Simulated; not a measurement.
# N2H8F2, r2SCAN: a self-consistent calculation at fixed positions

Program: an electronic-structure code (development build), plane waves with its own PAW datasets. The cell is strained, with displaced atoms. It was generated, and needn't be a real material.

## Input

Lengths are in Å, energies in eV and positions fractional. Keys for the starting density, mixing and convergence are left out.

```yaml
crystal:
  lattice:
    - [4.270885, 0.048311, -0.053126]
    - [-2.093604, 3.837379, 0.10475]
    - [-0.085724, 0.145682, 7.204808]
  atoms:
    - { symbol: "N", position: [0.33407, 0.675755, 0.376837] }
    - { symbol: "N", position: [0.661082, 0.334806, 0.870976] }
    - { symbol: H, position: [0.325569, 0.658885, 0.23368] }
    - { symbol: H, position: [0.667045, 0.324122, 0.743263] }
    - { symbol: H, position: [0.456048, 0.515122, 0.415541] }
    - { symbol: H, position: [0.896719, 0.447848, 0.928732] }
    - { symbol: H, position: [0.464063, 0.933425, 0.41244] }
    - { symbol: H, position: [0.511702, 0.445494, 0.924588] }
    - { symbol: H, position: [0.096737, 0.540472, 0.413794] }
    - { symbol: H, position: [0.543476, 0.068171, 0.930196] }
    - { symbol: F, position: [0.344058, 0.677318, 0.006394] }
    - { symbol: F, position: [0.6652, 0.347844, 0.504662] }
kpoints:
  mp_grid: { grid: [5, 5, 3], shift: [0.5, 0.0, 0.0] }
magnetization:
  spin_polarized: false
scf:
  occupations: { method: cold, width: 0.1019 }
  lower_state_search: "off"
hamiltonian:
  pseudopotentials: { kind: paw }
  xc: r2scan
basis:
  ecutwfc: 500
```

## Result

- Free energy: -2521.1939 eV per cell, -210.0995 eV per atom (its zero depends on the PAW datasets)
- Energy extrapolated to zero smearing: -2521.1939 eV per cell
- Valence electrons: 32
- k-points at the start of the run: 38
- Spin: not polarised

Electrons near each atom are the smooth valence density's integral over a sphere (radii in Å: N 1.02, H 0.66, F 0.96). The spheres may overlap, only waves up to 11 Å⁻¹ are summed, and the values aren't ionic charges.

| Atom | Electrons |
|---|---|
| N 1 | 5.75 |
| N 2 | 5.78 |
| H 3 | 0.93 |
| H 4 | 1.15 |
| H 5 | 0.86 |
| H 6 | 1.02 |
| H 7 | 0.90 |
| H 8 | 0.89 |
| H 9 | 1.12 |
| H 10 | 0.82 |
| F 11 | 6.74 |
| F 12 | 6.74 |

Long-wave Fourier components of the smooth valence density, as its integral over the cell times exp(-iG·r), in electrons:

| h k l | d, Å | Re | Im |
|---|---|---|---|
| 0 0 1 | 7.199 | -0.01 | -0.13 |
| 0 1 0 | 3.858 | -12.2 | 0.44 |
| 1 0 0 | 3.772 | -12.8 | 0.05 |
| 1 -1 0 | 3.700 | -11.5 | -0.46 |
| 0 0 2 | 3.599 | 12.8 | 9.95 |
| 0 1 1 | 3.460 | 7.50 | 4.44 |
| 1 -1 -1 | 3.347 | -6.86 | 4.73 |
| 0 1 -1 | 3.344 | -5.92 | 4.60 |
| 1 0 -1 | 3.344 | 6.20 | -4.32 |
| 1 0 1 | 3.338 | -6.94 | -4.47 |
| 1 -1 1 | 3.237 | 6.08 | 5.20 |
| 0 1 2 | 2.687 | -5.11 | -3.07 |
| 1 -1 -2 | 2.635 | -4.88 | 3.51 |
| 1 0 -2 | 2.607 | -5.45 | 3.73 |

This state isn't known to be the ground state.
